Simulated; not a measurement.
# O6W2, PBE: a self-consistent calculation at fixed positions

Program: an electronic-structure code (development build), plane waves with its own PAW datasets. The cell is strained, with displaced atoms. It was generated, and needn't be a real material.

## Input

Lengths are in Å, energies in eV and positions fractional. Keys for the starting density, mixing and convergence are left out.

```yaml
crystal:
  lattice:
    - [5.32796627, -0.08485793, 0.02855376]
    - [-0.08485793, 5.53210276, 0.00175718]
    - [0.01923962, 0.00118399, 3.60383728]
  atoms:
    - { symbol: O, position: [0.24426445, 0.25799487, 0.468817] }
    - { symbol: O, position: [0.75765459, 0.75935765, 0.51900463] }
    - { symbol: W, position: [0.2380026, 0.26002703, 0.93121638] }
    - { symbol: W, position: [0.76381964, 0.75236851, 0.08328709] }
    - { symbol: O, position: [0.97789358, 0.99396785, 0.00546323] }
    - { symbol: O, position: [0.49699391, 0.98884785, 0.00321451] }
    - { symbol: O, position: [0.51099124, 0.50339674, 0.00661063] }
    - { symbol: O, position: [0.00049307, 0.49862119, 0.99959386] }
kpoints:
  mp_grid: { grid: [4, 3, 5], shift: [0.0, 0.5, 0.0] }
magnetization:
  spin_polarized: false
scf:
  occupations: { method: fermi_dirac, width: 0.0145 }
  lower_state_search: "off"
hamiltonian:
  pseudopotentials: { kind: paw }
  xc: pbe
basis:
  ecutwfc: 420
```

## Result

- Free energy: -24173.7219 eV per cell, -3021.7152 eV per atom (its zero depends on the PAW datasets)
- Energy extrapolated to zero smearing: -24173.7219 eV per cell
- Valence electrons: 64
- k-points at the start of the run: 31
- Spin: not polarised

Electrons near each atom are the smooth valence density's integral over a sphere (radii in Å: O 0.95, W 1.40). The spheres may overlap, only waves up to 11 Å⁻¹ are summed, and the values aren't ionic charges.

| Atom | Electrons |
|---|---|
| O 1 | 6.02 |
| O 2 | 6.16 |
| W 3 | 13.74 |
| W 4 | 14.67 |
| O 5 | 5.89 |
| O 6 | 5.67 |
| O 7 | 5.76 |
| O 8 | 5.81 |

Long-wave Fourier components of the smooth valence density, as its integral over the cell times exp(-iG·r), in electrons:

| h k l | d, Å | Re | Im |
|---|---|---|---|
| 0 1 0 | 5.530 | -0.46 | 0.72 |
| 1 0 0 | 5.326 | 2.05 | 1.04 |
| 1 -1 0 | 3.897 | 27.8 | 1.69 |
| 1 1 0 | 3.777 | -27.5 | 1.37 |
| 0 0 1 | 3.604 | 25.0 | -1.54 |
| 0 1 1 | 3.020 | 4.87 | -0.02 |
| 0 1 -1 | 3.018 | -5.61 | 0.49 |
| 1 0 1 | 3.000 | 5.82 | 0.54 |
| 1 0 -1 | 2.970 | -4.54 | 0.45 |
| 0 2 0 | 2.765 | -4.40 | 2.80 |
| 2 0 0 | 2.663 | -4.18 | 0.95 |
| 1 -1 1 | 2.655 | 2.20 | -0.61 |
| 1 -1 -1 | 2.636 | 3.18 | 1.57 |
| 1 1 1 | 2.618 | -2.39 | 0.54 |

This state isn't known to be the ground state.
